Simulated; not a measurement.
# S2PtRb2, r2SCAN: a self-consistent calculation at fixed positions

Program: an electronic-structure code (development build), plane waves with its own PAW datasets. The cell matches entry 1534324 of the Crystallography Open Database, at 0.987 times its volume per atom.

## Input

Lengths are in Å, energies in eV and positions fractional. Keys for the starting density, mixing and convergence are left out.

```yaml
crystal:
  lattice:
    - [0.0, 0.0, 3.623577]
    - [4.912734, -3.648464, 1.811789]
    - [4.912734, 3.648464, -1.811789]
  atoms:
    - { symbol: S, position: [0.705, 0.795, 0.205] }
    - { symbol: S, position: [0.295, 0.205, 0.795] }
    - { symbol: Pt, position: [0.0, 0.0, 0.0] }
    - { symbol: Rb, position: [0.5, 0.685, 0.685] }
    - { symbol: Rb, position: [0.5, 0.315, 0.315] }
kpoints:
  mp_grid: { grid: [6, 3, 3], shift: [0.5, 0.5, 0.5] }
magnetization:
  spin_polarized: false
scf:
  occupations: { method: gaussian, width: 0.1086 }
  lower_state_search: "off"
hamiltonian:
  pseudopotentials: { kind: paw }
  xc: r2scan
basis:
  ecutwfc: 500
```

## Result

- Free energy: -20909.8784 eV per cell, -4181.9757 eV per atom (its zero depends on the PAW datasets)
- Energy extrapolated to zero smearing: -20909.8784 eV per cell
- Valence electrons: 48
- k-points at the start of the run: 18
- Spin: not polarised

Electrons near each atom are the smooth valence density's integral over a sphere (radii in Å: S 1.32, Pt 1.40, Rb 1.40). The spheres may overlap, only waves up to 11 Å⁻¹ are summed, and the values aren't ionic charges.

| Atom | Electrons |
|---|---|
| S 1 | 5.49 |
| S 2 | 5.49 |
| Pt 3 | 17.22 |
| Rb 4 | 7.48 |
| Rb 5 | 7.48 |

Long-wave Fourier components of the smooth valence density, as its integral over the cell times exp(-iG·r), in electrons:

| h k l | d, Å | Re | Im |
|---|---|---|---|
| 0 0 1 | 5.858 | 12.8 | 0.00 |
| 0 1 0 | 5.858 | 12.8 | 0.00 |
| 0 1 1 | 4.913 | 15.0 | 0.00 |
| 0 1 -1 | 3.648 | 17.0 | 0.00 |
| 1 1 0 | 3.400 | 9.38 | 0.00 |
| 1 0 -1 | 3.400 | 9.38 | 0.00 |
| 1 1 -1 | 3.245 | 0.94 | 0.00 |
| 1 0 0 | 3.245 | 0.94 | 0.00 |
| 0 1 2 | 2.988 | 19.8 | 0.00 |
| 0 2 1 | 2.988 | 19.8 | 0.00 |
| 0 0 2 | 2.929 | 0.79 | 0.00 |
| 0 2 0 | 2.929 | 0.79 | 0.00 |
| 1 0 -2 | 2.708 | 13.7 | 0.00 |
| 1 1 1 | 2.708 | 13.7 | 0.00 |

This state isn't known to be the ground state.
